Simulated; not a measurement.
# H6Y3, PBE: a self-consistent calculation at fixed positions

Program: an electronic-structure code (development build), plane waves with its own PAW datasets. The cell is a slab in vacuum. It was generated, and needn't be a real material.

## Input

Lengths are in Å, energies in eV and positions fractional. Keys for the starting density, mixing and convergence are left out.

```yaml
crystal:
  lattice:
    - [3.72806, 0.0, 0.0]
    - [1.863292, 3.26798, 0.0]
    - [0.0, 0.0, 18.107442]
  atoms:
    - { symbol: H, position: [0.268167, 0.283059, 0.020836] }
    - { symbol: H, position: [0.641363, 0.606614, 0.195378] }
    - { symbol: H, position: [0.922483, 0.00159, 0.360121] }
    - { symbol: H, position: [0.99177, 0.923037, 0.105749] }
    - { symbol: H, position: [0.261468, 0.317649, 0.268052] }
    - { symbol: H, position: [0.592073, 0.669083, 0.438776] }
    - { symbol: "Y", position: [0.29178, 0.32097, 0.148876] }
    - { symbol: "Y", position: [0.639067, 0.633727, 0.313451] }
    - { symbol: "Y", position: [0.983511, 0.994978, 0.476659] }
kpoints:
  mp_grid: { grid: [6, 6, 1], shift: [0.0, 0.0, 0.0] }
magnetization:
  spin_polarized: false
scf:
  occupations: { method: fermi_dirac }
  lower_state_search: "off"
hamiltonian:
  pseudopotentials: { kind: paw }
  xc: pbe
basis:
  ecutwfc: 420
```

## Result

- Free energy: -11643.3569 eV per cell, -1293.7063 eV per atom (its zero depends on the PAW datasets)
- Energy extrapolated to zero smearing: -11643.2771 eV per cell
- Valence electrons: 39
- k-points at the start of the run: 20
- Spin: not polarised

Electrons near each atom are the smooth valence density's integral over a sphere (radii in Å: H 0.66, Y 1.40). The spheres may overlap, only waves up to 11 Å⁻¹ are summed, and the values aren't ionic charges.

| Atom | Electrons |
|---|---|
| H 1 | 0.53 |
| H 2 | 0.70 |
| H 3 | 0.69 |
| H 4 | 0.65 |
| H 5 | 0.69 |
| H 6 | 0.68 |
| Y 7 | 8.82 |
| Y 8 | 8.87 |
| Y 9 | 8.82 |

Long-wave Fourier components of the smooth valence density, as the integral over the cell of the density times exp(-iG·r), in electrons:

| h k l | d, Å | Re | Im |
|---|---|---|---|
| 0 0 1 | 18.107 | -7.87 | -23.8 |
| 0 0 2 | 9.054 | -0.33 | 0.68 |
| 0 0 3 | 6.036 | -7.45 | -4.60 |
| 0 0 4 | 4.527 | 0.12 | 1.29 |
| 0 0 5 | 3.622 | -9.74 | 3.59 |
| 0 1 0 | 3.268 | -0.60 | -0.68 |
| 1 0 0 | 3.239 | 0.71 | -0.71 |
| 1 1 0 | 3.238 | 0.35 | -1.29 |
| 0 1 1 | 3.216 | -5.41 | -1.00 |
| 0 1 -1 | 3.216 | -5.22 | -10.1 |
| 1 0 1 | 3.188 | -4.46 | -3.07 |
| 1 0 -1 | 3.188 | -4.08 | -9.75 |
| 1 1 1 | 3.187 | -10.1 | 7.42 |
| 1 1 -1 | 3.187 | -5.89 | 1.16 |

This state isn't known to be the ground state.
